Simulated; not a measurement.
# BiTa, PBE: a self-consistent calculation at fixed positions

Program: an electronic-structure code (development build), plane waves with its own PAW datasets. The cell is a known structure type with other elements put in, at an estimated volume. It was generated, and needn't be a real material.

## Input

Lengths are in Å, energies in eV and positions fractional. Keys for the starting density, mixing and convergence are left out.

```yaml
crystal:
  lattice:
    - [0.0, 2.944364, 2.944364]
    - [2.944364, 0.0, 2.944364]
    - [2.944364, 2.944364, 0.0]
  atoms:
    - { symbol: Bi, position: [0.0, 0.0, 0.0] }
    - { symbol: Ta, position: [0.5, 0.5, 0.5] }
kpoints:
  mp_grid: { grid: [5, 5, 5], shift: [0.0, 0.0, 0.0] }
magnetization:
  spin_polarized: false
scf:
  occupations: { method: fermi_dirac, width: 0.0166 }
  lower_state_search: "off"
hamiltonian:
  pseudopotentials: { kind: paw }
  xc: pbe
basis:
  ecutwfc: 420
```

## Result

- Free energy: -22326.5250 eV per cell, -11163.2625 eV per atom (its zero depends on the PAW datasets)
- Energy extrapolated to zero smearing: -22326.5218 eV per cell
- Valence electrons: 28
- k-points at the start of the run: 10
- Spin: not polarised

Electrons near each atom are the smooth valence density's integral over a sphere (radii in Å: Bi 1.40, Ta 1.40). The spheres may overlap, only waves up to 11 Å⁻¹ are summed, and the values aren't ionic charges.

| Atom | Electrons |
|---|---|
| Bi 1 | 13.08 |
| Ta 2 | 10.97 |

Long-wave Fourier components of the smooth valence density, as its integral over the cell times exp(-iG·r), in electrons:

| h k l | d, Å | Re | Im |
|---|---|---|---|
| 1 1 1 | 3.400 | 1.52 | 0.00 |
| 0 1 0 | 3.400 | 1.52 | 0.00 |
| 1 0 0 | 3.400 | 1.52 | 0.00 |
| 0 0 1 | 3.400 | 1.52 | 0.00 |
| 0 1 1 | 2.944 | 14.0 | 0.00 |
| 1 0 1 | 2.944 | 14.0 | 0.00 |
| 1 1 0 | 2.944 | 14.0 | 0.00 |
| 1 1 2 | 2.082 | 8.45 | 0.00 |
| 1 2 1 | 2.082 | 8.45 | 0.00 |
| 1 -1 0 | 2.082 | 8.45 | 0.00 |
| 2 1 1 | 2.082 | 8.45 | 0.00 |
| 0 1 -1 | 2.082 | 8.45 | 0.00 |
| 1 0 -1 | 2.082 | 8.45 | 0.00 |
| 1 2 2 | 1.776 | 0.69 | 0.00 |

This state isn't known to be the ground state.
